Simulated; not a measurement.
# SnSe3SCu2Hg, LDA: a self-consistent calculation at fixed positions

Program: an electronic-structure code (development build), plane waves with its own PAW datasets. The cell is a crystal's, with a point defect. It was generated, and needn't be a real material.

## Input

Lengths are in Å, energies in eV and positions fractional. Keys for the starting density, mixing and convergence are left out.

```yaml
crystal:
  lattice:
    - [0.034092, 5.729449, 0.093757]
    - [5.824744, 0.034092, -0.072306]
    - [3.000237, 2.789941, -5.705479]
  atoms:
    - { symbol: Sn, position: [0.507692, 0.505237, 0.990684] }
    - { symbol: Se, position: [0.397794, 0.403429, 0.725345] }
    - { symbol: Se, position: [0.597581, 0.113719, 0.277638] }
    - { symbol: S, position: [0.879582, 0.887047, 0.7208] }
    - { symbol: Se, position: [0.125933, 0.600086, 0.273134] }
    - { symbol: Cu, position: [0.746908, 0.24506, 0.504288], spin: 1.0 }
    - { symbol: Cu, position: [0.247738, 0.747957, 0.505574], spin: 1.0 }
    - { symbol: Hg, position: [0.988867, 0.001252, 0.003619] }
kpoints:
  mp_grid: { grid: [4, 4, 3], shift: [0.0, 0.5, 0.0] }
magnetization:
  spin_polarized: true
scf:
  occupations: { method: fermi_dirac }
hamiltonian:
  pseudopotentials: { kind: paw }
  xc: lda
basis:
  ecutwfc: 420
```

## Result

- Free energy: -49534.4344 eV per cell, -6191.8043 eV per atom (its zero depends on the PAW datasets)
- Energy extrapolated to zero smearing: -49534.4272 eV per cell
- Valence electrons: 126
- k-points at the start of the run: 24
- Spin: collinear, with every site's spin moment under 0.01 μB

Electrons near each atom are the smooth valence density's integral over a sphere (radii in Å: Sn 1.40, Se 1.40, S 1.32, Cu 1.40, Hg 1.40). The spheres may overlap, only waves up to 11 Å⁻¹ are summed, and the values aren't ionic charges.

| Atom | Electrons |
|---|---|
| Sn 1 | 12.36 |
| Se 2 | 15.14 |
| Se 3 | 15.11 |
| S 4 | 5.29 |
| Se 5 | 15.07 |
| Cu 6 | 18.58 |
| Cu 7 | 18.61 |
| Hg 8 | 18.58 |

Long-wave Fourier components of the smooth valence density, as its integral over the cell times exp(-iG·r), in electrons:

| h k l | d, Å | Re | Im |
|---|---|---|---|
| 0 0 1 | 5.713 | -13.6 | -7.93 |
| 0 1 1 | 5.242 | 10.1 | -6.80 |
| 1 0 0 | 5.188 | -3.87 | -5.33 |
| 0 1 0 | 5.136 | -2.73 | -5.59 |
| 1 0 1 | 5.054 | 10.6 | -4.73 |
| 1 1 1 | 4.109 | 1.72 | 2.90 |
| 1 -1 0 | 4.058 | -16.1 | 2.60 |
| 1 -1 -1 | 3.374 | 54.1 | -36.1 |
| 1 1 0 | 3.345 | 52.2 | 38.1 |
| 1 1 2 | 3.326 | 50.5 | -37.6 |
| 1 -1 1 | 3.247 | 53.4 | 36.3 |
| 0 1 2 | 3.224 | 12.1 | 5.89 |
| 1 0 -1 | 3.220 | 2.88 | 8.51 |
| 0 1 -1 | 3.151 | 1.58 | 8.29 |

This state isn't known to be the ground state.
